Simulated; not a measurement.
# Ba2BiMnO6N, r2SCAN: a self-consistent calculation at fixed positions

Program: an electronic-structure code (development build), plane waves with its own PAW datasets. The cell is a crystal's, with a point defect. It was generated, and needn't be a real material.

## Input

Lengths are in Å, energies in eV and positions fractional. Keys for the starting density, mixing and convergence are left out.

```yaml
crystal:
  lattice:
    - [0.033142, 4.406322, 4.154659]
    - [4.227773, 0.12251, 4.065291]
    - [4.235511, 4.324691, 0.114773]
  atoms:
    - { symbol: Ba, position: [0.241641, 0.266971, 0.231069] }
    - { symbol: Ba, position: [0.737566, 0.774814, 0.738853] }
    - { symbol: Bi, position: [0.968365, 0.993155, 0.038257] }
    - { symbol: Mn, position: [0.507872, 0.506773, 0.473352] }
    - { symbol: O, position: [0.766704, 0.231165, 0.240922] }
    - { symbol: O, position: [0.258402, 0.746733, 0.238047] }
    - { symbol: O, position: [0.260851, 0.742973, 0.743273] }
    - { symbol: O, position: [0.754065, 0.250455, 0.736814] }
    - { symbol: O, position: [0.227614, 0.270787, 0.750956] }
    - { symbol: O, position: [0.755125, 0.730321, 0.26896] }
    - { symbol: "N", position: [0.772649, 0.222582, 0.559995] }
kpoints:
  mp_grid: { grid: [4, 4, 4], shift: [0.5, 0.5, 0.5] }
magnetization:
  spin_polarized: false
scf:
  occupations: { method: fermi_dirac }
  lower_state_search: "off"
hamiltonian:
  pseudopotentials: { kind: paw }
  xc: r2scan
total_charge: 2
basis:
  ecutwfc: 500
```

## Result

- Free energy: -32058.3668 eV per cell, -2914.3970 eV per atom (its zero depends on the PAW datasets)
- Energy extrapolated to zero smearing: -32058.2738 eV per cell
- Valence electrons: 89
- k-points at the start of the run: 32
- Spin: not polarised

Electrons near each atom are the smooth valence density's integral over a sphere (radii in Å: Ba 1.40, Bi 1.40, Mn 1.40, O 0.95, N 1.02). The spheres may overlap, only waves up to 11 Å⁻¹ are summed, and the values aren't ionic charges.

| Atom | Electrons |
|---|---|
| Ba 1 | 7.32 |
| Ba 2 | 7.36 |
| Bi 3 | 13.28 |
| Mn 4 | 15.08 |
| O 5 | 5.76 |
| O 6 | 5.58 |
| O 7 | 5.50 |
| O 8 | 6.35 |
| O 9 | 5.53 |
| O 10 | 5.73 |
| N 11 | 6.26 |

Long-wave Fourier components of the smooth valence density, as its integral over the cell times exp(-iG·r), in electrons:

| h k l | d, Å | Re | Im |
|---|---|---|---|
| 1 1 1 | 4.938 | -5.39 | 0.13 |
| 1 0 0 | 4.887 | -0.20 | 6.63 |
| 0 0 1 | 4.759 | -5.77 | -3.33 |
| 0 1 0 | 4.749 | -1.57 | -2.80 |
| 1 0 1 | 4.300 | 19.9 | -5.20 |
| 0 1 1 | 4.215 | 21.7 | 2.62 |
| 1 1 0 | 4.049 | 24.8 | 1.21 |
| 1 1 2 | 3.024 | 18.2 | -3.21 |
| 2 1 1 | 3.022 | 14.4 | -1.29 |
| 1 -1 0 | 2.996 | 12.5 | 5.87 |
| 1 2 1 | 2.928 | 15.6 | 2.66 |
| 1 0 -1 | 2.912 | 14.8 | -3.10 |
| 0 1 -1 | 2.879 | 12.9 | 1.69 |
| 2 1 2 | 2.619 | 1.46 | 0.23 |

This state isn't known to be the ground state.
